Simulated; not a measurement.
# SnS4Cu2Zn, PBEsol +U: a self-consistent calculation at fixed positions

Program: an electronic-structure code (development build), plane waves with its own PAW datasets. The cell is a known structure type with other elements put in, at an estimated volume. It was generated, and needn't be a real material.

## Input

Lengths are in Å, energies in eV and positions fractional. Keys for the starting density, mixing and convergence are left out.

```yaml
crystal:
  lattice:
    - [0.0, 5.412045, 0.0]
    - [5.412045, 0.0, 0.0]
    - [2.706022, 2.706022, -5.393682]
  atoms:
    - { symbol: Sn, position: [0.5, 0.5, 0.0] }
    - { symbol: S, position: [0.6301, 0.6301, 0.2572] }
    - { symbol: S, position: [0.3699, 0.8873, 0.7428] }
    - { symbol: S, position: [0.1127, 0.1127, 0.2572] }
    - { symbol: S, position: [0.8873, 0.3699, 0.7428] }
    - { symbol: Cu, position: [0.75, 0.25, 0.5] }
    - { symbol: Cu, position: [0.25, 0.75, 0.5] }
    - { symbol: Zn, position: [0.0, 0.0, 0.0] }
kpoints:
  mp_grid: { grid: [4, 4, 4], shift: [0.0, 0.0, 0.0] }
magnetization:
  spin_polarized: true
scf:
  occupations: { method: fermi_dirac, width: 0.0298 }
hamiltonian:
  pseudopotentials: { kind: paw }
  xc: pbesol
  hubbard:
    projectors: atomic
    sites: [{ species: Cu, l: d, u_eff: 1.95 }]
    double_counting: amf
basis:
  ecutwfc: 420
```

## Result

- Free energy: -25951.5252 eV per cell, -3243.9407 eV per atom (its zero depends on the PAW datasets)
- Energy extrapolated to zero smearing: -25951.5245 eV per cell
- Valence electrons: 88
- k-points at the start of the run: 13
- Spin: collinear, with every site's spin moment under 0.01 μB

Electrons near each atom are the smooth valence density's integral over a sphere (radii in Å: Sn 1.40, S 1.32, Cu 1.40, Zn 1.40). The spheres may overlap, only waves up to 11 Å⁻¹ are summed, and the values aren't ionic charges.

| Atom | Electrons |
|---|---|
| Sn 1 | 12.40 |
| S 2 | 5.44 |
| S 3 | 5.44 |
| S 4 | 5.44 |
| S 5 | 5.44 |
| Cu 6 | 18.73 |
| Cu 7 | 18.73 |
| Zn 8 | 11.56 |

Long-wave Fourier components of the smooth valence density, as its integral over the cell times exp(-iG·r), in electrons:

| h k l | d, Å | Re | Im |
|---|---|---|---|
| 0 0 1 | 5.394 | -13.6 | 0.00 |
| 1 1 1 | 3.827 | -13.0 | 0.00 |
| 1 -1 0 | 3.827 | -13.0 | 0.00 |
| 1 1 2 | 3.121 | 46.6 | 11.1 |
| 1 -1 1 | 3.121 | 46.6 | -11.1 |
| 1 1 0 | 3.121 | 46.6 | -11.1 |
| 1 -1 -1 | 3.121 | 46.6 | 11.1 |
| 1 0 2 | 2.995 | -0.05 | 0.00 |
| 0 1 2 | 2.995 | -0.05 | 0.00 |
| 0 1 -1 | 2.995 | -0.05 | 0.00 |
| 1 0 -1 | 2.995 | -0.05 | 0.00 |
| 0 2 1 | 2.706 | 34.5 | 0.00 |
| 2 0 1 | 2.706 | 34.5 | 0.00 |
| 0 0 2 | 2.697 | 34.5 | 0.00 |

This state isn't known to be the ground state.
